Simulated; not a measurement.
# In2Co3S2, a composed functional: a self-consistent calculation at fixed positions

Program: an electronic-structure code (development build), plane waves with its own PAW datasets. The cell is strained, with displaced atoms. It was generated, and needn't be a real material.

## Input

Lengths are in Å, energies in eV and positions fractional. Keys for the starting density, mixing and convergence are left out.

```yaml
crystal:
  lattice:
    - [-0.003563, -2.961882, 4.246049]
    - [2.454358, -1.570637, -4.245547]
    - [2.811194, 1.589371, 4.254105]
  atoms:
    - { symbol: In, position: [0.014052, 0.995687, 0.000964] }
    - { symbol: Co, position: [0.988861, 0.505388, 0.518909] }
    - { symbol: Co, position: [0.502501, 0.013783, 0.52636] }
    - { symbol: Co, position: [0.009344, 0.006613, 0.500839] }
    - { symbol: S, position: [0.710916, 0.253775, 0.852817] }
    - { symbol: S, position: [0.288329, 0.730279, 0.172577] }
    - { symbol: In, position: [0.486616, 0.511503, 0.509577] }
kpoints:
  mp_grid: { grid: [4, 4, 4], shift: [0.0, 0.5, 0.5] }
magnetization:
  spin_polarized: false
scf:
  occupations: { method: fermi_dirac, width: 0.0177 }
  lower_state_search: "off"
hamiltonian:
  pseudopotentials: { kind: paw }
  xc: { exchange: { rpbe: 0.21, b88: 0.79 }, correlation: lda }
basis:
  ecutwfc: 420
```

## Result

- Free energy: -28672.9386 eV per cell, -4096.1341 eV per atom (its zero depends on the PAW datasets)
- Energy extrapolated to zero smearing: -28672.9367 eV per cell
- Valence electrons: 89
- k-points at the start of the run: 32
- Spin: not polarised

Electrons near each atom are the smooth valence density's integral over a sphere (radii in Å: In 1.40, Co 1.39, S 1.32). The spheres may overlap, only waves up to 11 Å⁻¹ are summed, and the values aren't ionic charges.

| Atom | Electrons |
|---|---|
| In 1 | 11.60 |
| Co 2 | 17.29 |
| Co 3 | 17.56 |
| Co 4 | 17.53 |
| S 5 | 5.90 |
| S 6 | 5.79 |
| In 7 | 11.74 |

Long-wave Fourier components of the smooth valence density, as its integral over the cell times exp(-iG·r), in electrons:

| h k l | d, Å | Re | Im |
|---|---|---|---|
| 0 0 1 | 4.406 | -39.4 | 4.42 |
| 1 0 0 | 4.255 | 12.6 | -1.28 |
| 1 -1 1 | 4.248 | 12.5 | -3.11 |
| 0 1 0 | 4.195 | 13.9 | -0.44 |
| 0 1 -1 | 3.727 | -2.26 | -0.02 |
| 1 -1 0 | 3.692 | -2.83 | -2.00 |
| 1 0 1 | 3.687 | -2.96 | -1.06 |
| 1 0 -1 | 2.674 | 4.58 | 0.87 |
| 1 -1 2 | 2.668 | 4.94 | 3.16 |
| 0 1 1 | 2.629 | 5.00 | 0.87 |
| 2 -1 1 | 2.588 | 5.17 | 2.18 |
| 1 1 0 | 2.576 | 5.27 | -0.51 |
| 1 -2 1 | 2.574 | 5.04 | -1.14 |
| 0 1 -2 | 2.293 | 8.01 | -0.46 |

This state isn't known to be the ground state.
